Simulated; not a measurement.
# Mn4Bi4, PBE: a self-consistent calculation at fixed positions

Program: an electronic-structure code (development build), plane waves with its own PAW datasets. The cell is disordered. It was generated, and needn't be a real material.

## Input

Lengths are in Å, energies in eV and positions fractional. Keys for the starting density, mixing and convergence are left out.

```yaml
crystal:
  lattice:
    - [6.540253, 1.791003, 0.634273]
    - [0.459679, 6.842319, -1.301253]
    - [0.893112, -0.139646, 4.77981]
  atoms:
    - { symbol: Mn, position: [0.435184, 0.823296, 0.70263] }
    - { symbol: Mn, position: [0.236963, 0.648016, 0.311612] }
    - { symbol: Mn, position: [0.997312, 0.80111, 0.947503] }
    - { symbol: Mn, position: [0.672731, 0.095154, 0.805664] }
    - { symbol: Bi, position: [0.604718, 0.351471, 0.407997] }
    - { symbol: Bi, position: [0.738439, 0.532071, 0.911739] }
    - { symbol: Bi, position: [0.132377, 0.095769, 0.313316] }
    - { symbol: Bi, position: [0.214811, 0.318957, 0.844889] }
kpoints:
  mp_grid: { grid: [3, 3, 4], shift: [0.0, 0.5, 0.0] }
magnetization:
  spin_polarized: false
scf:
  occupations: { method: fermi_dirac }
  lower_state_search: "off"
hamiltonian:
  pseudopotentials: { kind: paw }
  xc: pbe
basis:
  ecutwfc: 420
```

## Result

- Free energy: -65169.6513 eV per cell, -8146.2064 eV per atom (its zero depends on the PAW datasets)
- Energy extrapolated to zero smearing: -65169.2726 eV per cell
- Valence electrons: 120
- k-points at the start of the run: 19
- Spin: not polarised

Electrons near each atom are the smooth valence density's integral over a sphere (radii in Å: Mn 1.40, Bi 1.40). The spheres may overlap, only waves up to 11 Å⁻¹ are summed, and the values aren't ionic charges.

| Atom | Electrons |
|---|---|
| Mn 1 | 13.99 |
| Mn 2 | 14.02 |
| Mn 3 | 14.00 |
| Mn 4 | 14.01 |
| Bi 5 | 12.90 |
| Bi 6 | 12.85 |
| Bi 7 | 12.82 |
| Bi 8 | 12.90 |

Long-wave Fourier components of the smooth valence density, as the integral over the cell of the density times exp(-iG·r), in electrons:

| h k l | d, Å | Re | Im |
|---|---|---|---|
| 0 1 0 | 6.339 | -1.30 | 2.17 |
| 1 0 0 | 6.094 | -3.76 | -8.01 |
| 1 1 0 | 5.559 | 14.7 | 3.30 |
| 0 0 1 | 4.477 | 9.79 | 15.0 |
| 1 0 1 | 4.401 | -0.17 | -2.87 |
| 0 1 -1 | 4.325 | 0.96 | -1.50 |
| 1 -1 0 | 3.746 | -5.82 | -7.11 |
| 1 -1 1 | 3.660 | -0.81 | -17.1 |
| 1 1 1 | 3.572 | -13.7 | -11.0 |
| 1 1 -1 | 3.408 | -12.8 | 28.9 |
| 1 2 0 | 3.379 | -1.87 | 11.0 |
| 2 1 0 | 3.267 | -7.96 | 13.7 |
| 0 1 1 | 3.226 | -1.71 | 15.2 |
| 0 2 0 | 3.170 | -11.4 | -2.04 |

This state isn't known to be the ground state. Spin polarisation was switched off, and a magnetic state may lie much lower.
